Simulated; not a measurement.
# F6TiRb2Na, r2SCAN +U: a self-consistent calculation at fixed positions

Program: an electronic-structure code (development build), plane waves with its own PAW datasets. The cell is a known structure type with other elements put in, at an estimated volume. It was generated, and needn't be a real material.

## Input

Lengths are in Å, energies in eV and positions fractional. Keys for the starting density, mixing and convergence are left out.

```yaml
crystal:
  lattice:
    - [0.0, 5.951864, 0.0]
    - [5.951864, 0.0, 0.0]
    - [2.975932, 2.975932, -4.356986]
  atoms:
    - { symbol: F, position: [0.231, 0.231, 0.538], spin: 0.0 }
    - { symbol: F, position: [0.769, 0.769, 0.462], spin: 0.0 }
    - { symbol: Ti, position: [0.0, 0.0, 0.0], spin: 1.0 }
    - { symbol: Rb, position: [0.75, 0.25, 0.5], spin: 0.0 }
    - { symbol: Rb, position: [0.25, 0.75, 0.5], spin: 0.0 }
    - { symbol: F, position: [0.221, 0.221, 0.0], spin: 0.0 }
    - { symbol: F, position: [0.221, 0.779, 0.0], spin: 0.0 }
    - { symbol: F, position: [0.779, 0.779, 0.0], spin: 0.0 }
    - { symbol: F, position: [0.779, 0.221, 0.0], spin: 0.0 }
    - { symbol: Na, position: [0.5, 0.5, 0.0], spin: 0.0 }
kpoints:
  mp_grid: { grid: [4, 4, 4], shift: [0.0, 0.0, 0.0] }
magnetization:
  spin_polarized: true
scf:
  occupations: { method: fermi_dirac, width: 0.0382 }
hamiltonian:
  pseudopotentials: { kind: paw }
  xc: r2scan
  hubbard:
    projectors: all-electron-ortho-atomic
    sites: [{ species: Ti, l: d, u_eff: 2.87 }]
    double_counting: amf
total_charge: 2
basis:
  ecutwfc: 500
```

## Result

- Free energy: -15431.4919 eV per cell, -1543.1492 eV per atom (its zero depends on the PAW datasets)
- Energy extrapolated to zero smearing: -15431.4717 eV per cell
- Valence electrons: 79
- k-points at the start of the run: 36 (the crystal's symmetry wasn't imposed)
- Spin: collinear
- Total spin moment of the cell: about -1.0 μB

Electrons near each atom are the smooth valence density's integral over a sphere (radii in Å: F 0.96, Ti 1.40, Rb 1.40, Na 1.40). The spheres may overlap, only waves up to 11 Å⁻¹ are summed, and the values aren't ionic charges. The spin moments are the program's own, from other spheres that don't overlap.

| Atom | Electrons | Spin moment, μB |
|---|---|---|
| F 1 | 6.60 | -0.25 |
| F 2 | 6.60 | -0.25 |
| Ti 3 | 11.93 | 0.03 |
| Rb 4 | 7.41 | 0.00 |
| Rb 5 | 7.41 | 0.00 |
| F 6 | 6.67 | -0.12 |
| F 7 | 6.68 | -0.12 |
| F 8 | 6.67 | -0.12 |
| F 9 | 6.68 | -0.12 |
| Na 10 | 8.26 | 0.00 |

Eigenvalues of the Hubbard occupation matrices (spin up; spin down):

- Ti 3 3d: 0.15 0.15 0.17 0.24 0.27; 0.13 0.14 0.16 0.23 0.26

Long-wave Fourier components of the smooth valence density, as its integral over the cell times exp(-iG·r), in electrons:

| h k l | d, Å | Re | Im |
|---|---|---|---|
| 0 1 0 | 4.915 | 7.69 | 0.00 |
| 0 1 1 | 4.915 | 7.69 | 0.00 |
| 1 0 0 | 4.915 | 7.69 | 0.00 |
| 1 0 1 | 4.915 | 7.69 | 0.00 |
| 0 0 1 | 4.357 | 17.2 | 0.00 |
| 1 1 1 | 4.209 | 17.6 | 0.00 |
| 1 -1 0 | 4.209 | 17.6 | 0.00 |
| 1 1 0 | 3.027 | 12.3 | 0.00 |
| 1 1 2 | 3.027 | 12.3 | 0.00 |
| 1 -1 1 | 3.027 | 12.3 | 0.00 |
| 1 -1 -1 | 3.027 | 12.3 | 0.00 |
| 0 2 1 | 2.976 | 12.3 | 0.00 |
| 2 0 1 | 2.976 | 12.5 | 0.00 |
| 0 1 2 | 2.610 | 0.15 | 0.00 |

This state isn't known to be the ground state.
